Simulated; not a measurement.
# Br4Au4, r2SCAN: a self-consistent calculation at fixed positions

Program: an electronic-structure code (development build), plane waves with its own PAW datasets. The cell is strained, with displaced atoms. It was generated, and needn't be a real material.

## Input

Lengths are in Å, energies in eV and positions fractional. Keys for the starting density, mixing and convergence are left out.

```yaml
crystal:
  lattice:
    - [4.368834, 0.001062, -0.006098]
    - [0.001062, 4.367049, 0.001832]
    - [-0.017242, 0.005179, 12.339304]
  atoms:
    - { symbol: Br, position: [0.24565, 0.227425, 0.159406] }
    - { symbol: Br, position: [0.189489, 0.235586, 0.679349] }
    - { symbol: Br, position: [0.745303, 0.740215, 0.351797] }
    - { symbol: Br, position: [0.742198, 0.720039, 0.842932] }
    - { symbol: Au, position: [0.033224, 0.973756, 0.006799] }
    - { symbol: Au, position: [0.503273, 0.028239, 0.505311] }
    - { symbol: Au, position: [0.494012, 0.490205, 0.006532] }
    - { symbol: Au, position: [0.016201, 0.504182, 0.491865] }
kpoints:
  mp_grid: { grid: [4, 4, 2], shift: [0.5, 0.5, 0.5] }
magnetization:
  spin_polarized: false
scf:
  occupations: { method: fermi_dirac }
  lower_state_search: "off"
hamiltonian:
  pseudopotentials: { kind: paw }
  xc: r2scan
basis:
  ecutwfc: 500
```

## Result

- Free energy: -63826.1125 eV per cell, -7978.2641 eV per atom (its zero depends on the PAW datasets)
- Energy extrapolated to zero smearing: -63826.1124 eV per cell
- Valence electrons: 104
- k-points at the start of the run: 16
- Spin: not polarised

Electrons near each atom are the smooth valence density's integral over a sphere (radii in Å: Br 1.40, Au 1.40). The spheres may overlap, only waves up to 11 Å⁻¹ are summed, and the values aren't ionic charges.

| Atom | Electrons |
|---|---|
| Br 1 | 6.21 |
| Br 2 | 5.99 |
| Br 3 | 6.21 |
| Br 4 | 6.07 |
| Au 5 | 17.81 |
| Au 6 | 17.70 |
| Au 7 | 17.81 |
| Au 8 | 17.81 |

Long-wave Fourier components of the smooth valence density, as its integral over the cell times exp(-iG·r), in electrons:

| h k l | d, Å | Re | Im |
|---|---|---|---|
| 0 0 1 | 12.339 | 0.44 | -1.21 |
| 0 0 2 | 6.170 | 56.9 | -1.14 |
| 1 0 0 | 4.369 | 1.06 | -4.56 |
| 0 1 0 | 4.367 | -0.47 | -0.76 |
| 1 0 -1 | 4.122 | -0.53 | -3.17 |
| 0 1 1 | 4.118 | 0.28 | 3.57 |
| 0 1 -1 | 4.116 | -0.47 | 2.42 |
| 1 0 1 | 4.115 | -1.27 | -3.14 |
| 0 0 3 | 4.113 | -0.22 | -6.78 |
| 1 0 -2 | 3.570 | 11.8 | -3.90 |
| 0 1 2 | 3.566 | -13.4 | -3.13 |
| 0 1 -2 | 3.563 | 12.6 | 4.60 |
| 1 0 2 | 3.561 | -14.1 | -2.37 |
| 1 1 0 | 3.089 | -10.9 | 1.77 |

This state isn't known to be the ground state.
